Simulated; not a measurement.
# Li2Br4Rb2, PBE: a self-consistent calculation at fixed positions

Program: an electronic-structure code (development build), plane waves with its own PAW datasets. The cell is disordered. It was generated, and needn't be a real material.

## Input

Lengths are in Å, energies in eV and positions fractional. Keys for the starting density, mixing and convergence are left out.

```yaml
crystal:
  lattice:
    - [7.544843, -0.842778, -0.140135]
    - [0.074799, 5.560893, 0.836339]
    - [-0.421571, -1.330551, 5.862777]
  atoms:
    - { symbol: Li, position: [0.850009, 0.676185, 0.970709] }
    - { symbol: Li, position: [0.505616, 0.698803, 0.094745] }
    - { symbol: Br, position: [0.13215, 0.999603, 0.934949] }
    - { symbol: Br, position: [0.159191, 0.606219, 0.229763] }
    - { symbol: Br, position: [0.405068, 0.244074, 0.176863] }
    - { symbol: Br, position: [0.806893, 0.185103, 0.929156] }
    - { symbol: Rb, position: [0.461274, 0.926081, 0.607478] }
    - { symbol: Rb, position: [0.969006, 0.098245, 0.431718] }
kpoints:
  mp_grid: { grid: [3, 3, 3], shift: [0.0, 0.0, 0.0] }
magnetization:
  spin_polarized: false
scf:
  occupations: { method: fermi_dirac }
  lower_state_search: "off"
hamiltonian:
  pseudopotentials: { kind: paw }
  xc: pbe
basis:
  ecutwfc: 420
```

## Result

- Free energy: -18082.8342 eV per cell, -2260.3543 eV per atom (its zero depends on the PAW datasets)
- Energy extrapolated to zero smearing: -18082.8137 eV per cell
- Valence electrons: 52
- k-points at the start of the run: 14
- Spin: not polarised

Electrons near each atom are the smooth valence density's integral over a sphere (radii in Å: Li 1.40, Br 1.40, Rb 1.40). The spheres may overlap, only waves up to 11 Å⁻¹ are summed, and the values aren't ionic charges.

| Atom | Electrons |
|---|---|
| Li 1 | 2.44 |
| Li 2 | 2.36 |
| Br 3 | 6.20 |
| Br 4 | 6.13 |
| Br 5 | 6.11 |
| Br 6 | 6.11 |
| Rb 7 | 7.47 |
| Rb 8 | 7.48 |

Long-wave Fourier components of the smooth valence density, as its integral over the cell times exp(-iG·r), in electrons:

| h k l | d, Å | Re | Im |
|---|---|---|---|
| 1 0 0 | 7.537 | 3.71 | -5.80 |
| 0 0 1 | 5.995 | 6.14 | -5.58 |
| 0 1 0 | 5.578 | 13.5 | -3.91 |
| 1 0 -1 | 4.862 | 8.04 | 2.72 |
| 1 -1 0 | 4.726 | -2.60 | 2.98 |
| 1 0 1 | 4.537 | -4.17 | -0.56 |
| 1 1 0 | 4.275 | 5.14 | -2.46 |
| 0 1 -1 | 4.260 | -2.63 | -8.68 |
| 0 1 1 | 3.927 | -5.85 | 6.45 |
| 2 0 0 | 3.768 | 7.52 | 4.75 |
| 1 -1 1 | 3.756 | 2.90 | -9.46 |
| 1 -1 -1 | 3.668 | 1.97 | -2.94 |
| 1 1 -1 | 3.663 | -5.58 | 3.48 |
| 1 1 1 | 3.323 | 8.69 | 1.68 |

This state isn't known to be the ground state.
